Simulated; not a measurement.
# OsCaBa2O6, LDA +U: a self-consistent calculation at fixed positions

Program: an electronic-structure code (development build), plane waves with its own PAW datasets. The cell is a known structure type with other elements put in, at an estimated volume. It was generated, and needn't be a real material.

## Input

Lengths are in Å, energies in eV and positions fractional. Keys for the starting density, mixing and convergence are left out.

```yaml
crystal:
  lattice:
    - [0.0, 4.19493726, 4.19493726]
    - [4.19493726, 0.0, 4.19493726]
    - [4.19493726, 4.19493726, 0.0]
  atoms:
    - { symbol: Os, position: [0.0, 0.0, 0.0], spin: 2.0 }
    - { symbol: Ca, position: [0.5, 0.5, 0.5] }
    - { symbol: Ba, position: [0.25, 0.25, 0.25] }
    - { symbol: Ba, position: [0.75, 0.75, 0.75] }
    - { symbol: O, position: [0.77175615, 0.22824385, 0.22824385] }
    - { symbol: O, position: [0.22824385, 0.77175615, 0.77175615] }
    - { symbol: O, position: [0.22824385, 0.77175615, 0.22824385] }
    - { symbol: O, position: [0.77175615, 0.22824385, 0.77175615] }
    - { symbol: O, position: [0.22824385, 0.22824385, 0.77175615] }
    - { symbol: O, position: [0.77175615, 0.77175615, 0.22824385] }
kpoints:
  mp_grid: { grid: [4, 4, 4], shift: [0.0, 0.0, 0.0] }
magnetization:
  spin_polarized: true
scf:
  occupations: { method: fermi_dirac }
hamiltonian:
  pseudopotentials: { kind: paw }
  xc: lda
  hubbard:
    projectors: all-electron-ortho-atomic
    sites: [{ species: Os, l: d, u_eff: 2.76 }]
basis:
  ecutwfc: 420
```

## Result

- Free energy: -27787.8009 eV per cell, -2778.7801 eV per atom (its zero depends on the PAW datasets)
- Energy extrapolated to zero smearing: -27787.7397 eV per cell
- Valence electrons: 82
- k-points at the start of the run: 8
- Spin: collinear
- Total spin moment of the cell: about 2.0 μB

Electrons near each atom are the smooth valence density's integral over a sphere (radii in Å: Os 1.40, Ca 1.40, Ba 1.40, O 0.95). The spheres may overlap, only waves up to 11 Å⁻¹ are summed, and the values aren't ionic charges. The spin moments are the program's own, from other spheres that don't overlap.

| Atom | Electrons | Spin moment, μB |
|---|---|---|
| Os 1 | 15.91 | 0.87 |
| Ca 2 | 8.81 | 0.01 |
| Ba 3 | 7.34 | 0.01 |
| Ba 4 | 7.34 | 0.01 |
| O 5 | 5.67 | 0.06 |
| O 6 | 5.67 | 0.06 |
| O 7 | 5.67 | 0.06 |
| O 8 | 5.67 | 0.06 |
| O 9 | 5.67 | 0.06 |
| O 10 | 5.67 | 0.06 |

Eigenvalues of the Hubbard occupation matrices (spin up; spin down):

- Os 1 5d: 0.48 0.48 0.85 0.85 0.85; 0.43 0.43 0.43 0.46 0.46

Long-wave Fourier components of the smooth valence density, as its integral over the cell times exp(-iG·r), in electrons:

| h k l | d, Å | Re | Im |
|---|---|---|---|
| 0 0 1 | 4.844 | 9.09 | 0.00 |
| 0 1 0 | 4.844 | 9.09 | 0.00 |
| 1 0 0 | 4.844 | 9.09 | 0.00 |
| 1 1 1 | 4.844 | 9.09 | 0.00 |
| 0 1 1 | 4.195 | 18.5 | 0.00 |
| 1 0 1 | 4.195 | 18.5 | 0.00 |
| 1 1 0 | 4.195 | 18.5 | 0.00 |
| 0 1 -1 | 2.966 | 12.7 | 0.00 |
| 1 0 -1 | 2.966 | 12.7 | 0.00 |
| 1 1 2 | 2.966 | 12.7 | 0.00 |
| 1 2 1 | 2.966 | 12.7 | 0.00 |
| 1 -1 0 | 2.966 | 12.7 | 0.00 |
| 2 1 1 | 2.966 | 12.7 | 0.00 |
| 0 1 2 | 2.530 | 1.45 | 0.00 |

This state isn't known to be the ground state.
